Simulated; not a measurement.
# B4Co2Mo, a composed functional: a self-consistent calculation at fixed positions

Program: an electronic-structure code (development build), plane waves with its own PAW datasets. The cell is a known structure type with other elements put in, then strained and with its atoms displaced. It was generated, and needn't be a real material.

## Input

Lengths are in Å, energies in eV and positions fractional. Keys for the starting density, mixing and convergence are left out.

```yaml
crystal:
  lattice:
    - [0.028706, 0.079292, 2.926136]
    - [2.954936, -0.019592, 0.030092]
    - [1.423342, 6.192191, -1.279288]
  atoms:
    - { symbol: B, position: [0.926732, 0.572415, 0.887721] }
    - { symbol: B, position: [0.04389, 0.429996, 0.112508] }
    - { symbol: B, position: [0.366991, 0.616552, 0.750298] }
    - { symbol: B, position: [0.669396, 0.368968, 0.260378] }
    - { symbol: Co, position: [0.168305, 0.82259, 0.361845] }
    - { symbol: Co, position: [0.778611, 0.174718, 0.641482] }
    - { symbol: Mo, position: [0.487973, 0.992606, 0.991982] }
kpoints:
  mp_grid: { grid: [4, 4, 2], shift: [0, 0, 0] }
magnetization:
  spin_polarized: false
scf:
  occupations: { method: methfessel_paxton, width: 0.0163 }
hamiltonian:
  pseudopotentials: { kind: paw }
  xc: { exchange: pbe, correlation: pbe, exx: { coeff: 0.105 } }
basis:
  ecutwfc: 420
```

## Result

The hybrid ran on the mesh above. Its free energy and density were then corrected to a 6×6×3 mesh, by adding the change that a PBE run showed between the two meshes.

- Free energy: -15829.3907 eV per cell, -2261.3415 eV per atom (its zero depends on the PAW datasets)
- Valence electrons: 60
- k-points at the start of the run: 20
- Spin: not polarised

Electrons near each atom are the smooth valence density's integral over a sphere (radii in Å: B 1.15, Co 1.39, Mo 1.40). The spheres may overlap, only waves up to 11 Å⁻¹ are summed, and the values aren't ionic charges.

| Atom | Electrons |
|---|---|
| B 1 | 4.43 |
| B 2 | 4.34 |
| B 3 | 3.66 |
| B 4 | 3.50 |
| Co 5 | 17.33 |
| Co 6 | 17.40 |
| Mo 7 | 14.02 |

Long-wave Fourier components of the smooth valence density, as its integral over the cell times exp(-iG·r), in electrons:

| h k l | d, Å | Re | Im |
|---|---|---|---|
| 0 0 1 | 6.234 | -4.45 | 0.83 |
| 0 0 2 | 3.117 | 0.75 | 1.13 |
| 0 1 0 | 2.884 | 14.1 | 0.39 |
| 1 0 0 | 2.880 | 1.95 | 1.29 |
| 0 1 1 | 2.866 | 12.8 | 0.70 |
| 1 0 -1 | 2.812 | 5.50 | 2.47 |
| 1 0 1 | 2.454 | -24.2 | -4.27 |
| 0 1 -1 | 2.424 | -15.3 | -0.30 |
| 0 1 2 | 2.392 | -15.3 | 1.12 |
| 1 0 -2 | 2.332 | -24.6 | -3.82 |
| 1 1 0 | 2.099 | 14.5 | 2.62 |
| 0 0 3 | 2.078 | 21.3 | 0.15 |
| 1 -1 -1 | 2.057 | 14.5 | 3.06 |
| 1 1 1 | 2.007 | -19.3 | -3.10 |

This state isn't known to be the ground state.
